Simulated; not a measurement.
# Ge2BaAl2, PBE: a self-consistent calculation at fixed positions

Program: an electronic-structure code (development build), plane waves with its own PAW datasets. The cell matches entry 1532740 of the Crystallography Open Database, at 1.037 times its volume per atom.

## Input

Lengths are in Å, energies in eV and positions fractional. Keys for the starting density, mixing and convergence are left out.

```yaml
crystal:
  lattice:
    - [0.0, 4.236234, 0.0]
    - [4.236234, 0.0, 0.0]
    - [2.118117, 2.118117, -6.808898]
  atoms:
    - { symbol: Ge, position: [0.36237, 0.36237, 0.27526] }
    - { symbol: Ge, position: [0.63763, 0.63763, 0.72474] }
    - { symbol: Ba, position: [0.0, 0.0, 0.0] }
    - { symbol: Al, position: [0.75, 0.25, 0.5] }
    - { symbol: Al, position: [0.25, 0.75, 0.5] }
kpoints:
  mp_grid: { grid: [5, 5, 3], shift: [0.5, 0.5, 0.0] }
magnetization:
  spin_polarized: false
scf:
  occupations: { method: fermi_dirac }
  lower_state_search: "off"
hamiltonian:
  pseudopotentials: { kind: paw }
  xc: pbe
basis:
  ecutwfc: 420
```

## Result

- Free energy: -15616.5165 eV per cell, -3123.3033 eV per atom (its zero depends on the PAW datasets)
- Energy extrapolated to zero smearing: -15616.4944 eV per cell
- Valence electrons: 44
- k-points at the start of the run: 24
- Spin: not polarised

Electrons near each atom are the smooth valence density's integral over a sphere (radii in Å: Ge 1.40, Ba 1.40, Al 1.40). The spheres may overlap, only waves up to 11 Å⁻¹ are summed, and the values aren't ionic charges.

| Atom | Electrons |
|---|---|
| Ge 1 | 13.07 |
| Ge 2 | 13.07 |
| Ba 3 | 7.34 |
| Al 4 | 2.11 |
| Al 5 | 2.11 |

Long-wave Fourier components of the smooth valence density, as its integral over the cell times exp(-iG·r), in electrons:

| h k l | d, Å | Re | Im |
|---|---|---|---|
| 0 0 1 | 6.809 | -0.67 | 0.00 |
| 0 1 0 | 4.045 | -9.43 | 0.00 |
| 0 1 1 | 4.045 | -9.43 | 0.00 |
| 1 0 0 | 4.045 | -9.43 | 0.00 |
| 1 0 1 | 4.045 | -9.43 | 0.00 |
| 0 0 2 | 3.404 | -14.1 | 0.00 |
| 0 1 2 | 3.097 | 20.5 | 0.00 |
| 0 1 -1 | 3.097 | 20.5 | 0.00 |
| 1 0 2 | 3.097 | 20.5 | 0.00 |
| 1 0 -1 | 3.097 | 20.5 | 0.00 |
| 1 1 1 | 2.995 | 21.8 | 0.00 |
| 1 -1 0 | 2.995 | 21.8 | 0.00 |
| 1 1 0 | 2.742 | 0.54 | 0.00 |
| 1 1 2 | 2.742 | 0.54 | 0.00 |

This state isn't known to be the ground state.
